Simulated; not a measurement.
# B6Ba2H6, a composed functional: a self-consistent calculation at fixed positions

Program: an electronic-structure code (development build), plane waves with its own PAW datasets. The cell is a known structure type with other elements put in, then strained and with its atoms displaced. It was generated, and needn't be a real material.

## Input

Lengths are in Å, energies in eV and positions fractional. Keys for the starting density, mixing and convergence are left out.

```yaml
crystal:
  lattice:
    - [-0.062694, 4.462866, 4.425714]
    - [4.457703, 0.003717, 4.359304]
    - [4.482881, 4.421633, -0.02146]
  atoms:
    - { symbol: B, position: [0.859399, 0.136632, 0.138949] }
    - { symbol: B, position: [0.137463, 0.869471, 0.135626] }
    - { symbol: B, position: [0.150239, 0.855721, 0.859062] }
    - { symbol: B, position: [0.870382, 0.143022, 0.857235] }
    - { symbol: B, position: [0.125541, 0.138116, 0.86901] }
    - { symbol: B, position: [0.868113, 0.858014, 0.139602] }
    - { symbol: Ba, position: [0.247942, 0.245539, 0.245206] }
    - { symbol: Ba, position: [0.754284, 0.750901, 0.749699] }
    - { symbol: H, position: [0.739788, 0.260709, 0.256429] }
    - { symbol: H, position: [0.2513, 0.743538, 0.258547] }
    - { symbol: H, position: [0.265497, 0.746674, 0.735111] }
    - { symbol: H, position: [0.747166, 0.25872, 0.731815] }
    - { symbol: H, position: [0.253631, 0.254989, 0.746706] }
    - { symbol: H, position: [0.749024, 0.746185, 0.246052] }
kpoints:
  mp_grid: { grid: [4, 4, 4], shift: [0.5, 0.5, 0.5] }
magnetization:
  spin_polarized: false
scf:
  occupations: { method: methfessel_paxton, width: 0.0511 }
  lower_state_search: "off"
hamiltonian:
  pseudopotentials: { kind: paw }
  xc:
    exchange: { pbe: { weight: 1.0, kappa: 0.986, mu: 0.2644 } }
    correlation: pbesol
basis:
  ecutwfc: 420
```

## Result

- Free energy: -13068.1079 eV per cell, -933.4363 eV per atom (its zero depends on the PAW datasets)
- Energy extrapolated to zero smearing: -13068.1078 eV per cell
- Valence electrons: 44
- k-points at the start of the run: 32
- Spin: not polarised

Electrons near each atom are the smooth valence density's integral over a sphere (radii in Å: B 1.15, Ba 1.40, H 0.66). The spheres may overlap, only waves up to 11 Å⁻¹ are summed, and the values aren't ionic charges.

| Atom | Electrons |
|---|---|
| B 1 | 3.81 |
| B 2 | 3.87 |
| B 3 | 3.70 |
| B 4 | 3.77 |
| B 5 | 3.97 |
| B 6 | 3.81 |
| Ba 7 | 7.40 |
| Ba 8 | 7.40 |
| H 9 | 0.88 |
| H 10 | 0.91 |
| H 11 | 0.91 |
| H 12 | 0.86 |
| H 13 | 0.89 |
| H 14 | 0.95 |

Long-wave Fourier components of the smooth valence density, as its integral over the cell times exp(-iG·r), in electrons:

| h k l | d, Å | Re | Im |
|---|---|---|---|
| 1 0 0 | 5.202 | 9.52 | -0.10 |
| 0 0 1 | 5.138 | 9.14 | 0.00 |
| 1 1 1 | 5.105 | 8.54 | -0.12 |
| 0 1 0 | 5.099 | 9.12 | 0.00 |
| 0 1 1 | 4.501 | -2.18 | -0.42 |
| 1 0 1 | 4.440 | -1.91 | -0.26 |
| 1 1 0 | 4.402 | -1.79 | -0.42 |
| 1 0 -1 | 3.179 | 8.19 | -0.25 |
| 1 -1 0 | 3.174 | 8.09 | -0.11 |
| 1 1 2 | 3.148 | 8.05 | 0.14 |
| 2 1 1 | 3.142 | 8.25 | -0.08 |
| 1 2 1 | 3.117 | 7.84 | 0.01 |
| 0 1 -1 | 3.111 | 7.77 | 0.06 |
| 1 -1 -1 | 2.729 | 1.53 | 0.16 |

This state isn't known to be the ground state.
